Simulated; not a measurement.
# AuCrS2, r2SCAN: a self-consistent calculation at fixed positions

Program: an electronic-structure code (development build), plane waves with its own PAW datasets. The cell is strained, with displaced atoms. It was generated, and needn't be a real material.

## Input

Lengths are in Å, energies in eV and positions fractional. Keys for the starting density, mixing and convergence are left out.

```yaml
crystal:
  lattice:
    - [1.730391, 3.049837, -0.028462]
    - [-1.742158, 3.056631, 0.013477]
    - [-1.824398, 1.003363, 7.15037]
  atoms:
    - { symbol: Au, position: [0.902759, 0.300504, 0.489091] }
    - { symbol: Cr, position: [0.402025, 0.393403, 0.01258] }
    - { symbol: S, position: [0.932643, 0.057358, 0.838641] }
    - { symbol: S, position: [0.582726, 0.621526, 0.180107] }
kpoints:
  mp_grid: { grid: [6, 6, 3], shift: [0.0, 0.0, 0.0] }
magnetization:
  spin_polarized: true
scf:
  occupations: { method: fermi_dirac, width: 0.0235 }
hamiltonian:
  pseudopotentials: { kind: paw }
  xc: r2scan
basis:
  ecutwfc: 500
```

## Result

- Free energy: -18357.9023 eV per cell, -4589.4756 eV per atom (its zero depends on the PAW datasets)
- Energy extrapolated to zero smearing: -18357.9014 eV per cell
- Valence electrons: 45
- k-points at the start of the run: 56
- Spin: collinear
- Total spin moment of the cell: about 2.9 μB

Electrons near each atom are the smooth valence density's integral over a sphere (radii in Å: Au 1.40, Cr 1.40, S 1.32). The spheres may overlap, only waves up to 11 Å⁻¹ are summed, and the values aren't ionic charges. The spin moments are the program's own, from other spheres that don't overlap.

| Atom | Electrons | Spin moment, μB |
|---|---|---|
| Au 1 | 17.80 | 0.01 |
| Cr 2 | 14.21 | 2.15 |
| S 3 | 5.60 | -0.01 |
| S 4 | 5.95 | -0.02 |

Long-wave Fourier components of the smooth valence density, as its integral over the cell times exp(-iG·r), in electrons:

| h k l | d, Å | Re | Im |
|---|---|---|---|
| 0 0 1 | 7.130 | 0.46 | -2.47 |
| 0 0 2 | 3.565 | 19.9 | 0.67 |
| 1 1 0 | 3.025 | 9.55 | -4.60 |
| 0 1 1 | 3.001 | -2.04 | 10.3 |
| 1 0 0 | 2.974 | 1.98 | 3.66 |
| 1 1 1 | 2.932 | -1.38 | 19.8 |
| 1 0 -1 | 2.918 | -16.8 | -14.6 |
| 0 1 0 | 2.895 | -10.2 | -15.6 |
| 1 1 -1 | 2.657 | 2.81 | 16.6 |
| 0 1 2 | 2.653 | -7.53 | -12.1 |
| 1 0 1 | 2.599 | -14.8 | -6.81 |
| 1 0 -2 | 2.491 | 2.98 | -4.85 |
| 1 1 2 | 2.479 | 5.16 | 0.71 |
| 0 1 -1 | 2.448 | -3.53 | 1.11 |

This state isn't known to be the ground state.
